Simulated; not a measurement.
# HoSbPt, PBE: a self-consistent calculation at fixed positions

Program: an electronic-structure code (development build), plane waves with its own PAW datasets. The cell is a known structure type with other elements put in, then strained and with its atoms displaced. It was generated, and needn't be a real material.

## Input

Lengths are in Å, energies in eV and positions fractional. Keys for the starting density, mixing and convergence are left out.

```yaml
crystal:
  lattice:
    - [-0.045006, 3.337537, 3.325944]
    - [3.204376, -0.018981, 3.299919]
    - [3.250875, 3.35801, -0.065479]
  atoms:
    - { symbol: Ho, position: [0.469797, 0.491106, 0.514646] }
    - { symbol: Sb, position: [0.027854, 0.968153, 0.961368] }
    - { symbol: Pt, position: [0.20463, 0.28458, 0.218086] }
kpoints:
  mp_grid: { grid: [5, 5, 5], shift: [0.5, 0.5, 0.0] }
magnetization:
  spin_polarized: false
scf:
  occupations: { method: fermi_dirac }
  lower_state_search: "off"
hamiltonian:
  pseudopotentials: { kind: paw }
  xc: pbe
basis:
  ecutwfc: 420
```

## Result

- Free energy: -30327.2477 eV per cell, -10109.0826 eV per atom (its zero depends on the PAW datasets)
- Energy extrapolated to zero smearing: -30326.8841 eV per cell
- Valence electrons: 54
- k-points at the start of the run: 63
- Spin: not polarised

Electrons near each atom are the smooth valence density's integral over a sphere (radii in Å: Ho 1.40, Sb 1.40, Pt 1.40). The spheres may overlap, only waves up to 11 Å⁻¹ are summed, and the values aren't ionic charges.

| Atom | Electrons |
|---|---|
| Ho 1 | 19.04 |
| Sb 2 | 13.19 |
| Pt 3 | 17.12 |

Long-wave Fourier components of the smooth valence density, as its integral over the cell times exp(-iG·r), in electrons:

| h k l | d, Å | Re | Im |
|---|---|---|---|
| 0 0 1 | 3.881 | -2.67 | -8.96 |
| 1 0 0 | 3.850 | -1.25 | -17.5 |
| 0 1 0 | 3.808 | -8.11 | -11.6 |
| 1 1 1 | 3.780 | -8.71 | 13.0 |
| 1 0 1 | 3.357 | 13.6 | -3.51 |
| 1 1 0 | 3.345 | 11.8 | 2.98 |
| 0 1 1 | 3.249 | 11.1 | 3.73 |
| 0 1 -1 | 2.383 | 25.9 | -2.06 |
| 1 0 -1 | 2.364 | 25.4 | 0.96 |
| 2 1 1 | 2.356 | 24.5 | 8.74 |
| 1 1 2 | 2.335 | 24.3 | 7.74 |
| 1 -1 0 | 2.334 | 24.6 | 2.87 |
| 1 2 1 | 2.299 | 24.7 | 5.74 |
| 1 1 -1 | 2.034 | -4.12 | -10.9 |

This state isn't known to be the ground state.
